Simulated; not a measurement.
# Ni2Se2Tl, a composed functional: a self-consistent calculation at fixed positions

Program: an electronic-structure code (development build), plane waves with its own PAW datasets. The cell matches entry 1538748 of the Crystallography Open Database, at 1.018 times its volume per atom.

## Input

Lengths are in Å, energies in eV and positions fractional. Keys for the starting density, mixing and convergence are left out.

```yaml
crystal:
  lattice:
    - [0.0, 3.888371, 0.0]
    - [3.888371, 0.0, 0.0]
    - [1.944186, 1.944186, -6.743799]
  atoms:
    - { symbol: Ni, position: [0.75, 0.25, 0.5] }
    - { symbol: Ni, position: [0.25, 0.75, 0.5] }
    - { symbol: Se, position: [0.36, 0.36, 0.28] }
    - { symbol: Se, position: [0.64, 0.64, 0.72] }
    - { symbol: Tl, position: [0.0, 0.0, 0.0] }
kpoints:
  mp_grid: { grid: [5, 5, 3], shift: [0.0, 0.0, 0.0] }
magnetization:
  spin_polarized: false
scf:
  occupations: { method: gaussian, width: 0.0133 }
  lower_state_search: "off"
hamiltonian:
  pseudopotentials: { kind: paw }
  xc: { exchange: rpbe, correlation: none }
basis:
  ecutwfc: 420
```

## Result

- Free energy: -33800.7047 eV per cell, -6760.1409 eV per atom (its zero depends on the PAW datasets)
- Energy extrapolated to zero smearing: -33800.7045 eV per cell
- Valence electrons: 81
- k-points at the start of the run: 24
- Spin: not polarised

Electrons near each atom are the smooth valence density's integral over a sphere (radii in Å: Ni 1.38, Se 1.40, Tl 1.40). The spheres may overlap, only waves up to 11 Å⁻¹ are summed, and the values aren't ionic charges.

| Atom | Electrons |
|---|---|
| Ni 1 | 17.61 |
| Ni 2 | 17.61 |
| Se 3 | 15.10 |
| Se 4 | 15.10 |
| Tl 5 | 11.19 |

Long-wave Fourier components of the smooth valence density, as the integral over the cell of the density times exp(-iG·r), in electrons:

| h k l | d, Å | Re | Im |
|---|---|---|---|
| 0 0 1 | 6.744 | -28.1 | 0.00 |
| 0 1 0 | 3.736 | -7.27 | 0.00 |
| 1 0 0 | 3.736 | -7.27 | 0.00 |
| 0 1 1 | 3.736 | -7.27 | 0.00 |
| 1 0 1 | 3.736 | -7.27 | 0.00 |
| 0 0 2 | 3.372 | 14.7 | 0.00 |
| 0 1 2 | 2.941 | 25.5 | 0.00 |
| 0 1 -1 | 2.941 | 25.5 | 0.00 |
| 1 0 2 | 2.941 | 25.5 | 0.00 |
| 1 0 -1 | 2.941 | 25.5 | 0.00 |
| 1 1 1 | 2.749 | 0.73 | 0.00 |
| 1 -1 0 | 2.749 | 0.74 | 0.00 |
| 1 1 0 | 2.546 | 27.0 | 0.00 |
| 1 1 2 | 2.546 | 27.0 | 0.00 |

This state isn't known to be the ground state. Spin polarisation was switched off, and a magnetic state may lie much lower.
